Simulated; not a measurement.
# TlAlF4, r2SCAN: a self-consistent calculation at fixed positions

Program: an electronic-structure code (development build), plane waves with its own PAW datasets. The cell is strained, with displaced atoms. It was generated, and needn't be a real material.

## Input

Lengths are in Å, energies in eV and positions fractional. Keys for the starting density, mixing and convergence are left out.

```yaml
crystal:
  lattice:
    - [3.482988, -0.004379, 0.007065]
    - [-0.004379, 3.499347, 0.018343]
    - [0.012467, 0.032367, 6.19726]
  atoms:
    - { symbol: Tl, position: [0.004961, 0.939999, 0.941064] }
    - { symbol: Al, position: [0.54587, 0.504986, 0.52124] }
    - { symbol: F, position: [0.475004, 0.034408, 0.52198] }
    - { symbol: F, position: [0.955064, 0.513568, 0.511376] }
    - { symbol: F, position: [0.461597, 0.499825, 0.201227] }
    - { symbol: F, position: [0.448691, 0.499129, 0.772182] }
kpoints:
  mp_grid: { grid: [5, 5, 3], shift: [0.0, 0.0, 0.0] }
magnetization:
  spin_polarized: false
scf:
  occupations: { method: tetrahedron }
  lower_state_search: "off"
hamiltonian:
  pseudopotentials: { kind: paw }
  xc: r2scan
basis:
  ecutwfc: 500
```

## Result

- Free energy: -15242.9109 eV per cell, -2540.4851 eV per atom (its zero depends on the PAW datasets)
- Valence electrons: 44
- k-points at the start of the run: 38
- Spin: not polarised

Electrons near each atom are the smooth valence density's integral over a sphere (radii in Å: Tl 1.40, Al 1.40, F 0.96). The spheres may overlap, only waves up to 11 Å⁻¹ are summed, and the values aren't ionic charges.

| Atom | Electrons |
|---|---|
| Tl 1 | 11.18 |
| Al 2 | 7.38 |
| F 3 | 6.90 |
| F 4 | 6.97 |
| F 5 | 6.72 |
| F 6 | 6.90 |

Long-wave Fourier components of the smooth valence density, as the integral over the cell of the density times exp(-iG·r), in electrons:

| h k l | d, Å | Re | Im |
|---|---|---|---|
| 0 0 1 | 6.197 | -1.96 | 5.74 |
| 0 1 0 | 3.499 | -5.23 | 2.09 |
| 1 0 0 | 3.483 | -4.23 | -2.51 |
| 0 0 2 | 3.099 | 6.63 | 0.64 |
| 0 1 1 | 3.061 | 3.51 | 5.61 |
| 1 0 1 | 3.042 | 5.22 | 0.37 |
| 0 1 -1 | 3.033 | 5.01 | 0.62 |
| 1 0 -1 | 3.031 | 4.15 | -3.72 |
| 1 -1 0 | 2.472 | 5.44 | -3.15 |
| 1 1 0 | 2.465 | 4.94 | 3.84 |
| 0 1 2 | 2.332 | 10.1 | 4.87 |
| 1 0 2 | 2.320 | 11.5 | 8.40 |
| 1 0 -2 | 2.310 | 11.7 | -2.51 |
| 0 1 -2 | 2.308 | 12.9 | -3.26 |

This state isn't known to be the ground state.
